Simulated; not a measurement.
# Eu6P8, a composed functional: a self-consistent calculation at fixed positions

Program: an electronic-structure code (development build), plane waves with its own PAW datasets. The cell is strained, with displaced atoms. It was generated, and needn't be a real material.

## Input

Lengths are in Å, energies in eV and positions fractional. Keys for the starting density, mixing and convergence are left out.

```yaml
crystal:
  lattice:
    - [-6.874014, -0.000656, 2.81172]
    - [0.000267, 0.005507, 5.624094]
    - [0.00428, 8.383441, 2.820246]
  atoms:
    - { symbol: Eu, position: [0.490151, 0.178255, 0.158507] }
    - { symbol: Eu, position: [0.489068, 0.832103, 0.818235] }
    - { symbol: Eu, position: [0.016691, 0.902552, 0.645392] }
    - { symbol: Eu, position: [0.023066, 0.587751, 0.337608] }
    - { symbol: P, position: [0.850819, 0.862318, 0.991894] }
    - { symbol: P, position: [0.188264, 0.723557, 0.003282] }
    - { symbol: P, position: [0.645557, 0.988427, 0.509118] }
    - { symbol: P, position: [0.335385, 0.088333, 0.500308] }
    - { symbol: P, position: [0.350943, 0.408011, 0.884937] }
    - { symbol: P, position: [0.63266, 0.624643, 0.157179] }
    - { symbol: P, position: [0.187058, 0.941926, 0.37233] }
    - { symbol: P, position: [0.829128, 0.551305, 0.662771] }
    - { symbol: Eu, position: [0.990198, 0.292217, 0.994298] }
    - { symbol: Eu, position: [0.500604, 0.485184, 0.528339] }
kpoints:
  mp_grid: { grid: [3, 4, 2], shift: [0.0, 0.5, 0.5] }
magnetization:
  spin_polarized: false
scf:
  occupations: { method: fermi_dirac }
  lower_state_search: "off"
hamiltonian:
  pseudopotentials: { kind: paw }
  xc: { exchange: rpbe, correlation: lda }
basis:
  ecutwfc: 420
```

## Result

- Free energy: -59267.7483 eV per cell, -4233.4106 eV per atom (its zero depends on the PAW datasets)
- Energy extrapolated to zero smearing: -59266.6745 eV per cell
- Valence electrons: 142
- k-points at the start of the run: 12
- Spin: not polarised

Electrons near each atom are the smooth valence density's integral over a sphere (radii in Å: Eu 1.40, P 1.39). The spheres may overlap, only waves up to 11 Å⁻¹ are summed, and the values aren't ionic charges.

| Atom | Electrons |
|---|---|
| Eu 1 | 14.90 |
| Eu 2 | 14.90 |
| Eu 3 | 14.91 |
| Eu 4 | 14.80 |
| P 5 | 4.60 |
| P 6 | 4.80 |
| P 7 | 4.91 |
| P 8 | 5.02 |
| P 9 | 4.86 |
| P 10 | 4.47 |
| P 11 | 4.87 |
| P 12 | 4.67 |
| Eu 13 | 14.79 |
| Eu 14 | 14.87 |

Long-wave Fourier components of the smooth valence density, as its integral over the cell times exp(-iG·r), in electrons:

| h k l | d, Å | Re | Im |
|---|---|---|---|
| 0 0 1 | 8.381 | -2.07 | 3.69 |
| 1 0 0 | 6.874 | -2.60 | -5.89 |
| 1 0 -1 | 5.317 | 3.07 | 4.21 |
| 1 0 1 | 5.312 | -0.59 | -0.89 |
| 0 1 1 | 4.974 | -11.0 | -3.34 |
| 1 1 1 | 4.973 | 1.55 | 3.11 |
| 1 1 0 | 4.969 | -3.59 | 4.02 |
| 0 1 0 | 4.968 | -2.25 | 7.73 |
| 0 0 2 | 4.190 | 11.8 | -5.94 |
| 0 1 2 | 3.813 | -22.2 | -27.1 |
| 1 1 2 | 3.811 | 26.1 | -21.5 |
| 1 1 -1 | 3.806 | -30.7 | -27.0 |
| 0 1 -1 | 3.804 | 20.8 | -25.0 |
| 1 0 -2 | 3.580 | -3.94 | -5.83 |

This state isn't known to be the ground state.
